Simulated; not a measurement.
# Sn2Se6Li3Te, r2SCAN: a self-consistent calculation at fixed positions

Program: an electronic-structure code (development build), plane waves with its own PAW datasets. The cell is a crystal's, with a point defect. It was generated, and needn't be a real material.

## Input

Lengths are in Å, energies in eV and positions fractional. Keys for the starting density, mixing and convergence are left out.

```yaml
crystal:
  lattice:
    - [0.005534, 7.490418, 0.0649]
    - [6.538312, -3.740406, -0.050565]
    - [4.194848, -0.056873, -6.756122]
  atoms:
    - { symbol: Sn, position: [0.159317, 0.499736, 0.831676] }
    - { symbol: Sn, position: [0.322109, 0.489819, 0.345379] }
    - { symbol: Se, position: [0.176372, 0.210815, 0.73606] }
    - { symbol: Se, position: [0.03139, 0.216451, 0.225895] }
    - { symbol: Se, position: [0.536016, 0.87618, 0.720879] }
    - { symbol: Se, position: [0.346345, 0.877276, 0.212556] }
    - { symbol: Se, position: [0.862115, 0.549022, 0.745052] }
    - { symbol: Se, position: [0.690367, 0.532625, 0.247386] }
    - { symbol: Li, position: [0.487327, 0.113222, 0.839018] }
    - { symbol: Li, position: [0.629753, 0.134274, 0.326913] }
    - { symbol: Li, position: [0.780743, 0.737529, 0.902123] }
    - { symbol: Te, position: [0.960104, 0.744939, 0.400077] }
kpoints:
  mp_grid: { grid: [3, 3, 3], shift: [0.5, 0.0, 0.0] }
magnetization:
  spin_polarized: false
scf:
  occupations: { method: fermi_dirac, width: 0.1111 }
  lower_state_search: "off"
hamiltonian:
  pseudopotentials: { kind: paw }
  xc: r2scan
basis:
  ecutwfc: 500
```

## Result

- Free energy: -52561.7314 eV per cell, -4380.1443 eV per atom (its zero depends on the PAW datasets)
- Energy extrapolated to zero smearing: -52561.6450 eV per cell
- Valence electrons: 149
- k-points at the start of the run: 14
- Spin: not polarised

Electrons near each atom are the smooth valence density's integral over a sphere (radii in Å: Sn 1.40, Se 1.40, Li 1.40, Te 1.40). The spheres may overlap, only waves up to 11 Å⁻¹ are summed, and the values aren't ionic charges.

| Atom | Electrons |
|---|---|
| Sn 1 | 12.27 |
| Sn 2 | 12.22 |
| Se 3 | 15.01 |
| Se 4 | 15.02 |
| Se 5 | 15.06 |
| Se 6 | 15.14 |
| Se 7 | 15.30 |
| Se 8 | 15.11 |
| Li 9 | 2.61 |
| Li 10 | 2.62 |
| Li 11 | 2.77 |
| Te 12 | 14.20 |

Long-wave Fourier components of the smooth valence density, as its integral over the cell times exp(-iG·r), in electrons:

| h k l | d, Å | Re | Im |
|---|---|---|---|
| 0 0 1 | 6.744 | -8.51 | -6.09 |
| 1 0 0 | 6.238 | 13.0 | -13.2 |
| 0 1 1 | 6.183 | 6.23 | -8.33 |
| 1 -1 0 | 6.177 | 0.79 | 5.00 |
| 0 1 0 | 5.547 | -20.6 | 11.0 |
| 1 -1 -1 | 5.477 | 1.14 | 15.8 |
| 1 0 1 | 5.406 | -2.78 | -0.55 |
| 1 0 -1 | 4.044 | -2.35 | -5.47 |
| 1 -1 1 | 3.982 | -15.5 | -1.08 |
| 0 1 2 | 3.959 | 1.36 | -15.7 |
| 1 1 1 | 3.770 | -9.26 | -55.5 |
| 1 -2 -1 | 3.766 | 22.9 | -49.2 |
| 2 -1 0 | 3.745 | 54.6 | -7.76 |
| 0 1 -1 | 3.475 | -1.28 | -7.52 |

This state isn't known to be the ground state.
